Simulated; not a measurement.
# Zn2Si2Cl7, r2SCAN: a self-consistent calculation at fixed positions

Program: an electronic-structure code (development build), plane waves with its own PAW datasets. The cell is a crystal's, with a point defect. It was generated, and needn't be a real material.

## Input

Lengths are in Å, energies in eV and positions fractional. Keys for the starting density, mixing and convergence are left out.

```yaml
crystal:
  lattice:
    - [5.250858, -0.038376, 0.003705]
    - [-0.038376, 5.209627, 0.020029]
    - [0.006983, 0.037751, 9.893171]
  atoms:
    - { symbol: Zn, position: [0.011834, 0.017416, 0.50022] }
    - { symbol: Zn, position: [0.019192, 0.005408, 0.007365] }
    - { symbol: Si, position: [0.007134, 0.509164, 0.245657] }
    - { symbol: Si, position: [0.4934, 0.997364, 0.745682] }
    - { symbol: Cl, position: [0.232908, 0.273158, 0.377412] }
    - { symbol: Cl, position: [0.77492, 0.744123, 0.379115] }
    - { symbol: Cl, position: [0.723342, 0.238679, 0.622004] }
    - { symbol: Cl, position: [0.237156, 0.735961, 0.128964] }
    - { symbol: Cl, position: [0.253694, 0.2374, 0.872413] }
    - { symbol: Cl, position: [0.753492, 0.264098, 0.131034] }
    - { symbol: Cl, position: [0.733449, 0.75163, 0.877478] }
kpoints:
  mp_grid: { grid: [4, 4, 2], shift: [0.5, 0.5, 0.0] }
magnetization:
  spin_polarized: false
scf:
  occupations: { method: fermi_dirac }
  lower_state_search: "off"
hamiltonian:
  pseudopotentials: { kind: paw }
  xc: r2scan
total_charge: -1
basis:
  ecutwfc: 500
```

## Result

- Free energy: -15511.4860 eV per cell, -1410.1351 eV per atom (its zero depends on the PAW datasets)
- Energy extrapolated to zero smearing: -15511.4130 eV per cell
- Valence electrons: 82
- k-points at the start of the run: 16
- Spin: not polarised

Electrons near each atom are the smooth valence density's integral over a sphere (radii in Å: Zn 1.40, Si 1.40, Cl 1.28). The spheres may overlap, only waves up to 11 Å⁻¹ are summed, and the values aren't ionic charges.

| Atom | Electrons |
|---|---|
| Zn 1 | 11.63 |
| Zn 2 | 11.63 |
| Si 3 | 4.11 |
| Si 4 | 3.57 |
| Cl 5 | 6.44 |
| Cl 6 | 6.38 |
| Cl 7 | 6.39 |
| Cl 8 | 6.48 |
| Cl 9 | 6.39 |
| Cl 10 | 6.37 |
| Cl 11 | 6.33 |

Long-wave Fourier components of the smooth valence density, as its integral over the cell times exp(-iG·r), in electrons:

| h k l | d, Å | Re | Im |
|---|---|---|---|
| 0 0 1 | 9.893 | 3.91 | -5.24 |
| 1 0 0 | 5.250 | 21.0 | 3.11 |
| 0 1 0 | 5.209 | 19.7 | -6.60 |
| 0 0 2 | 4.947 | 15.6 | 4.02 |
| 1 0 1 | 4.641 | -3.79 | -11.2 |
| 1 0 -1 | 4.635 | 2.87 | 3.37 |
| 0 1 1 | 4.624 | 3.45 | 10.4 |
| 0 1 -1 | 4.595 | -3.70 | -1.46 |
| 1 -1 0 | 3.725 | 19.4 | -1.05 |
| 1 1 0 | 3.671 | 10.5 | -1.94 |
| 1 0 2 | 3.603 | 22.1 | -1.29 |
| 0 1 2 | 3.601 | 14.0 | -2.08 |
| 1 0 -2 | 3.598 | 14.0 | -1.25 |
| 0 1 -2 | 3.573 | 22.5 | -0.21 |

This state isn't known to be the ground state.
